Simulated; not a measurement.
# SnTl2Cl6, a composed functional: a self-consistent calculation at fixed positions

Program: an electronic-structure code (development build), plane waves with its own PAW datasets. The cell is a slab in vacuum. It was generated, and needn't be a real material.

## Input

Lengths are in Å, energies in eV and positions fractional. Keys for the starting density, mixing and convergence are left out.

```yaml
crystal:
  lattice:
    - [6.982133, 0.0, 0.0]
    - [3.49062, 6.04731, 0.0]
    - [0.0, 0.0, 17.964484]
  atoms:
    - { symbol: Sn, position: [0.305427, 0.291858, 0.280366] }
    - { symbol: Tl, position: [0.303441, 0.28038, 0.040204] }
    - { symbol: Tl, position: [0.967179, 0.960195, 0.200358] }
    - { symbol: Cl, position: [0.803929, 0.26429, 0.038128] }
    - { symbol: Cl, position: [0.284614, 0.79564, 0.037646] }
    - { symbol: Cl, position: [0.46516, 0.947668, 0.199629] }
    - { symbol: Cl, position: [0.973213, 0.457318, 0.200475] }
    - { symbol: Cl, position: [0.462912, 0.449313, 0.202528] }
    - { symbol: Cl, position: [0.79482, 0.793749, 0.033271] }
kpoints:
  mp_grid: { grid: [3, 3, 1], shift: [0.0, 0.0, 0.0] }
magnetization:
  spin_polarized: false
scf:
  occupations: { method: fermi_dirac }
  lower_state_search: "off"
hamiltonian:
  pseudopotentials: { kind: paw }
  xc: { exchange: r2scan, correlation: pbe }
basis:
  ecutwfc: 500
```

## Result

- Free energy: -35458.6789 eV per cell, -3939.8532 eV per atom (its zero depends on the PAW datasets)
- Energy extrapolated to zero smearing: -35458.5381 eV per cell
- Valence electrons: 82
- k-points at the start of the run: 5
- Spin: not polarised

Electrons near each atom are the smooth valence density's integral over a sphere (radii in Å: Sn 1.40, Tl 1.40, Cl 1.28). The spheres may overlap, only waves up to 11 Å⁻¹ are summed, and the values aren't ionic charges.

| Atom | Electrons |
|---|---|
| Sn 1 | 12.13 |
| Tl 2 | 11.06 |
| Tl 3 | 11.07 |
| Cl 4 | 5.99 |
| Cl 5 | 5.99 |
| Cl 6 | 6.20 |
| Cl 7 | 6.22 |
| Cl 8 | 6.26 |
| Cl 9 | 5.98 |

Long-wave Fourier components of the smooth valence density, as its integral over the cell times exp(-iG·r), in electrons:

| h k l | d, Å | Re | Im |
|---|---|---|---|
| 0 0 1 | 17.965 | 40.1 | -53.0 |
| 0 0 2 | 8.982 | -9.56 | -27.9 |
| 0 1 0 | 6.047 | 2.25 | -15.1 |
| 1 0 0 | 6.047 | -0.51 | -15.0 |
| 1 1 0 | 6.047 | -9.15 | 12.0 |
| 0 0 3 | 5.988 | 4.98 | 8.40 |
| 0 1 1 | 5.731 | -8.60 | -3.47 |
| 0 1 -1 | 5.731 | 14.2 | -0.75 |
| 1 0 1 | 5.731 | -10.4 | -2.09 |
| 1 0 -1 | 5.731 | 12.7 | -1.90 |
| 1 1 1 | 5.731 | 8.81 | 8.67 |
| 1 1 -1 | 5.731 | -9.71 | -3.94 |
| 0 1 2 | 5.016 | 1.88 | 1.24 |
| 0 1 -2 | 5.016 | -1.92 | 9.13 |

This state isn't known to be the ground state.
